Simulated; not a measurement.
# Cr4O8H4, PBE: a self-consistent calculation at fixed positions

Program: an electronic-structure code (development build), plane waves with its own PAW datasets. The cell is a known structure type with other elements put in, at an estimated volume. It was generated, and needn't be a real material.

## Input

Lengths are in Å, energies in eV and positions fractional. Keys for the starting density, mixing and convergence are left out.

```yaml
crystal:
  lattice:
    - [4.287451, 0.0, 0.0]
    - [0.0, 9.237553, 0.0]
    - [0.0, 0.0, 2.789069]
  atoms:
    - { symbol: Cr, position: [0.0451, 0.8563, 0.25] }
    - { symbol: Cr, position: [0.9549, 0.1437, 0.75] }
    - { symbol: Cr, position: [0.5451, 0.6437, 0.75] }
    - { symbol: Cr, position: [0.4549, 0.3563, 0.25] }
    - { symbol: O, position: [0.708, 0.198, 0.25] }
    - { symbol: O, position: [0.292, 0.802, 0.75] }
    - { symbol: O, position: [0.208, 0.302, 0.75] }
    - { symbol: O, position: [0.792, 0.698, 0.25] }
    - { symbol: O, position: [0.201, 0.053, 0.25] }
    - { symbol: O, position: [0.799, 0.947, 0.75] }
    - { symbol: O, position: [0.701, 0.447, 0.75] }
    - { symbol: O, position: [0.299, 0.553, 0.25] }
    - { symbol: H, position: [0.39, 0.1, 0.25] }
    - { symbol: H, position: [0.61, 0.9, 0.75] }
    - { symbol: H, position: [0.89, 0.4, 0.75] }
    - { symbol: H, position: [0.11, 0.6, 0.25] }
kpoints:
  mp_grid: { grid: [4, 2, 6], shift: [0.0, 0.0, 0.5] }
magnetization:
  spin_polarized: false
scf:
  occupations: { method: gaussian, width: 0.253 }
  lower_state_search: "off"
hamiltonian:
  pseudopotentials: { kind: paw }
  xc: pbe
basis:
  ecutwfc: 420
```

## Result

- Free energy: -18112.4718 eV per cell, -1132.0295 eV per atom (its zero depends on the PAW datasets)
- Energy extrapolated to zero smearing: -18112.2435 eV per cell
- Valence electrons: 108
- k-points at the start of the run: 18
- Spin: not polarised

Electrons near each atom are the smooth valence density's integral over a sphere (radii in Å: Cr 1.40, O 0.95, H 0.66). The spheres may overlap, only waves up to 11 Å⁻¹ are summed, and the values aren't ionic charges.

| Atom | Electrons |
|---|---|
| Cr 1 | 15.35 |
| Cr 2 | 15.35 |
| Cr 3 | 15.35 |
| Cr 4 | 15.35 |
| O 5 | 5.89 |
| O 6 | 5.89 |
| O 7 | 5.89 |
| O 8 | 5.89 |
| O 9 | 6.07 |
| O 10 | 6.07 |
| O 11 | 6.07 |
| O 12 | 6.07 |
| H 13 | 1.22 |
| H 14 | 1.22 |
| H 15 | 1.22 |
| H 16 | 1.22 |

Long-wave Fourier components of the smooth valence density, as the integral over the cell of the density times exp(-iG·r), in electrons:

| h k l | d, Å | Re | Im |
|---|---|---|---|
| 0 2 0 | 4.619 | -10.0 | 0.00 |
| 1 1 0 | 3.889 | 28.0 | 0.00 |
| 1 -1 0 | 3.889 | 28.0 | 0.00 |
| 1 2 0 | 3.142 | 9.04 | 0.00 |
| 1 -2 0 | 3.142 | -9.04 | 0.00 |
| 1 3 0 | 2.501 | -22.3 | 0.00 |
| 1 -3 0 | 2.501 | -22.3 | 0.00 |
| 0 2 1 | 2.388 | 10.8 | 0.00 |
| 0 2 -1 | 2.388 | -10.8 | 0.00 |
| 1 0 1 | 2.338 | -9.67 | 0.00 |
| 1 0 -1 | 2.338 | 9.67 | 0.00 |
| 0 4 0 | 2.309 | -21.4 | 0.00 |
| 1 1 1 | 2.267 | 25.5 | 0.00 |
| 1 1 -1 | 2.267 | -25.5 | 0.00 |

This state isn't known to be the ground state. Spin polarisation was switched off, and a magnetic state may lie much lower.
